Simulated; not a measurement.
# Ca2H2I2, a composed functional: a self-consistent calculation at fixed positions

Program: an electronic-structure code (development build), plane waves with its own PAW datasets. The cell is a known structure type with other elements put in, at an estimated volume, with no exact symmetry. It was generated, and needn't be a real material.

## Input

Lengths are in Å, energies in eV and positions fractional. Keys for the starting density, mixing and convergence are left out.

```yaml
crystal:
  lattice:
    - [4.18800016, 0.09122262, 0.07134654]
    - [0.09122262, 4.0744299, 0.04378529]
    - [0.14629987, 0.08978473, 8.7659664]
  atoms:
    - { symbol: Ca, position: [0.005597, 0.488549, 0.142407] }
    - { symbol: Ca, position: [0.527662, 0.990129, 0.870626] }
    - { symbol: H, position: [0.983687, 0.967111, 3.2e-05] }
    - { symbol: H, position: [0.516006, 0.496807, 0.998668] }
    - { symbol: I, position: [0.006168, 0.506383, 0.678033] }
    - { symbol: I, position: [0.481211, 0.025483, 0.336512] }
kpoints:
  mp_grid: { grid: [4, 5, 2], shift: [0.5, 0.5, 0.0] }
magnetization:
  spin_polarized: false
scf:
  occupations: { method: cold, width: 0.0222 }
  lower_state_search: "off"
hamiltonian:
  pseudopotentials: { kind: paw }
  xc: { exchange: r2scan, correlation: pbesol }
basis:
  ecutwfc: 500
```

## Result

- Free energy: -18765.9827 eV per cell, -3127.6638 eV per atom (its zero depends on the PAW datasets)
- Energy extrapolated to zero smearing: -18765.9827 eV per cell
- Valence electrons: 56
- k-points at the start of the run: 20
- Spin: not polarised

Electrons near each atom are the smooth valence density's integral over a sphere (radii in Å: Ca 1.40, H 0.66, I 1.40). The spheres may overlap, only waves up to 11 Å⁻¹ are summed, and the values aren't ionic charges.

| Atom | Electrons |
|---|---|
| Ca 1 | 8.30 |
| Ca 2 | 8.32 |
| H 3 | 0.67 |
| H 4 | 0.67 |
| I 5 | 15.14 |
| I 6 | 15.14 |

Long-wave Fourier components of the smooth valence density, as its integral over the cell times exp(-iG·r), in electrons:

| h k l | d, Å | Re | Im |
|---|---|---|---|
| 0 0 1 | 8.761 | -1.31 | 0.23 |
| 0 0 2 | 4.380 | -14.2 | 1.48 |
| 1 0 0 | 4.183 | 0.18 | -0.82 |
| 0 1 0 | 4.071 | -0.17 | -1.40 |
| 1 0 1 | 3.824 | -1.25 | 13.2 |
| 1 0 -1 | 3.727 | 2.38 | -9.51 |
| 0 1 1 | 3.720 | -3.24 | -10.2 |
| 0 1 -1 | 3.664 | 2.23 | 12.0 |
| 1 0 2 | 3.076 | -2.95 | -27.4 |
| 0 1 2 | 3.012 | 3.50 | 28.6 |
| 1 1 0 | 2.983 | -29.5 | 1.82 |
| 1 0 -2 | 2.977 | -2.05 | 28.6 |
| 0 1 -2 | 2.953 | 1.46 | -26.6 |
| 0 0 3 | 2.920 | 11.9 | -1.53 |

This state isn't known to be the ground state.
